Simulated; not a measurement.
# BaNa2NiO5, PBE: a self-consistent calculation at fixed positions

Program: an electronic-structure code (development build), plane waves with its own PAW datasets. The cell is a known structure type with other elements put in, then strained and with its atoms displaced. It was generated, and needn't be a real material.

## Input

Lengths are in Å, energies in eV and positions fractional. Keys for the starting density, mixing and convergence are left out.

```yaml
crystal:
  lattice:
    - [-0.074384, 5.557798, 0.032912]
    - [3.560824, -0.04819, 0.128591]
    - [1.547945, 2.722424, -5.505211]
  atoms:
    - { symbol: Ba, position: [0.99791, 0.023769, 0.01888] }
    - { symbol: Na, position: [0.708033, 0.186173, 0.600037] }
    - { symbol: Na, position: [0.289281, 0.825669, 0.403436] }
    - { symbol: Ni, position: [0.509986, 0.507923, 0.990777] }
    - { symbol: O, position: [0.129202, 0.352072, 0.314302] }
    - { symbol: O, position: [0.567765, 0.412584, 0.307065] }
    - { symbol: O, position: [0.908118, 0.614738, 0.685073] }
    - { symbol: O, position: [0.409993, 0.673762, 0.720814] }
    - { symbol: O, position: [0.492491, 0.021162, 0.988564] }
kpoints:
  mp_grid: { grid: [4, 5, 3], shift: [0.0, 0.5, 0.5] }
magnetization:
  spin_polarized: false
scf:
  occupations: { method: fermi_dirac }
  lower_state_search: "off"
hamiltonian:
  pseudopotentials: { kind: paw }
  xc: pbe
basis:
  ecutwfc: 420
```

## Result

- Free energy: -17595.2492 eV per cell, -1955.0277 eV per atom (its zero depends on the PAW datasets)
- Energy extrapolated to zero smearing: -17595.0783 eV per cell
- Valence electrons: 76
- k-points at the start of the run: 31
- Spin: not polarised

Electrons near each atom are the smooth valence density's integral over a sphere (radii in Å: Ba 1.40, Na 1.40, Ni 1.38, O 0.95). The spheres may overlap, only waves up to 11 Å⁻¹ are summed, and the values aren't ionic charges.

| Atom | Electrons |
|---|---|
| Ba 1 | 7.42 |
| Na 2 | 8.78 |
| Na 3 | 8.89 |
| Ni 4 | 18.46 |
| O 5 | 5.45 |
| O 6 | 5.45 |
| O 7 | 5.45 |
| O 8 | 5.48 |
| O 9 | 5.73 |

Long-wave Fourier components of the smooth valence density, as its integral over the cell times exp(-iG·r), in electrons:

| h k l | d, Å | Re | Im |
|---|---|---|---|
| 0 0 1 | 5.575 | 8.14 | 0.93 |
| 1 0 0 | 4.999 | -20.0 | -0.88 |
| 1 0 1 | 4.947 | -22.5 | -0.22 |
| 0 1 0 | 3.457 | -12.0 | 0.29 |
| 0 1 1 | 3.318 | -11.3 | -0.32 |
| 1 0 -1 | 3.108 | -3.39 | 1.78 |
| 1 0 2 | 3.071 | 0.83 | -2.96 |
| 1 -1 0 | 3.031 | 0.92 | -0.18 |
| 1 1 1 | 2.957 | 1.62 | -1.14 |
| 0 0 2 | 2.788 | 11.2 | 2.54 |
| 2 0 1 | 2.778 | 16.6 | 1.12 |
| 1 -1 1 | 2.725 | 20.0 | -3.80 |
| 1 1 0 | 2.687 | 20.5 | -3.18 |
| 0 1 -1 | 2.665 | -2.22 | 0.21 |

This state isn't known to be the ground state.
